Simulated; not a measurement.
# Se2Cr, r2SCAN: a self-consistent calculation at fixed positions

Program: an electronic-structure code (development build), plane waves with its own PAW datasets. The cell matches entry 4342498 of the Crystallography Open Database, at 1.030 times its volume per atom.

## Input

Lengths are in Å, energies in eV and positions fractional. Keys for the starting density, mixing and convergence are left out.

```yaml
crystal:
  lattice:
    - [3.115383, 1.820256, 0.0]
    - [3.115383, -1.820256, 0.0]
    - [1.05352, 0.0, -11.536038]
  atoms:
    - { symbol: Se, position: [0.3142, 0.3142, 0.124] }
    - { symbol: Se, position: [0.6858, 0.6858, 0.876] }
    - { symbol: Cr, position: [0.0, 0.0, 0.0] }
kpoints:
  mp_grid: { grid: [6, 6, 2], shift: [0.5, 0.5, 0.0] }
magnetization:
  spin_polarized: false
scf:
  occupations: { method: gaussian, width: 0.2841 }
  lower_state_search: "off"
hamiltonian:
  pseudopotentials: { kind: paw }
  xc: r2scan
basis:
  ecutwfc: 500
```

## Result

- Free energy: -14339.2199 eV per cell, -4779.7400 eV per atom (its zero depends on the PAW datasets)
- Energy extrapolated to zero smearing: -14339.1304 eV per cell
- Valence electrons: 46
- k-points at the start of the run: 24
- Spin: not polarised

Electrons near each atom are the smooth valence density's integral over a sphere (radii in Å: Se 1.40, Cr 1.40). The spheres may overlap, only waves up to 11 Å⁻¹ are summed, and the values aren't ionic charges.

| Atom | Electrons |
|---|---|
| Se 1 | 14.97 |
| Se 2 | 14.97 |
| Cr 3 | 13.28 |

Long-wave Fourier components of the smooth valence density, as the integral over the cell of the density times exp(-iG·r), in electrons:

| h k l | d, Å | Re | Im |
|---|---|---|---|
| 0 0 1 | 11.536 | 35.6 | 0.00 |
| 0 0 2 | 5.768 | 12.6 | 0.00 |
| 0 0 3 | 3.845 | -6.53 | 0.00 |
| 1 0 0 | 3.140 | 0.81 | 0.00 |
| 0 1 0 | 3.140 | 0.81 | 0.00 |
| 1 1 0 | 3.103 | -5.85 | 0.00 |
| 1 1 1 | 3.067 | 9.78 | 0.00 |
| 0 1 1 | 3.066 | -11.0 | 0.00 |
| 1 0 1 | 3.066 | -11.0 | 0.00 |
| 1 0 -1 | 2.995 | 17.3 | 0.00 |
| 0 1 -1 | 2.995 | 17.3 | 0.00 |
| 1 1 -1 | 2.930 | -12.2 | 0.00 |
| 0 0 4 | 2.884 | -12.1 | 0.00 |
| 1 1 2 | 2.842 | 23.9 | 0.00 |

This state isn't known to be the ground state. Spin polarisation was switched off, and a magnetic state may lie much lower.
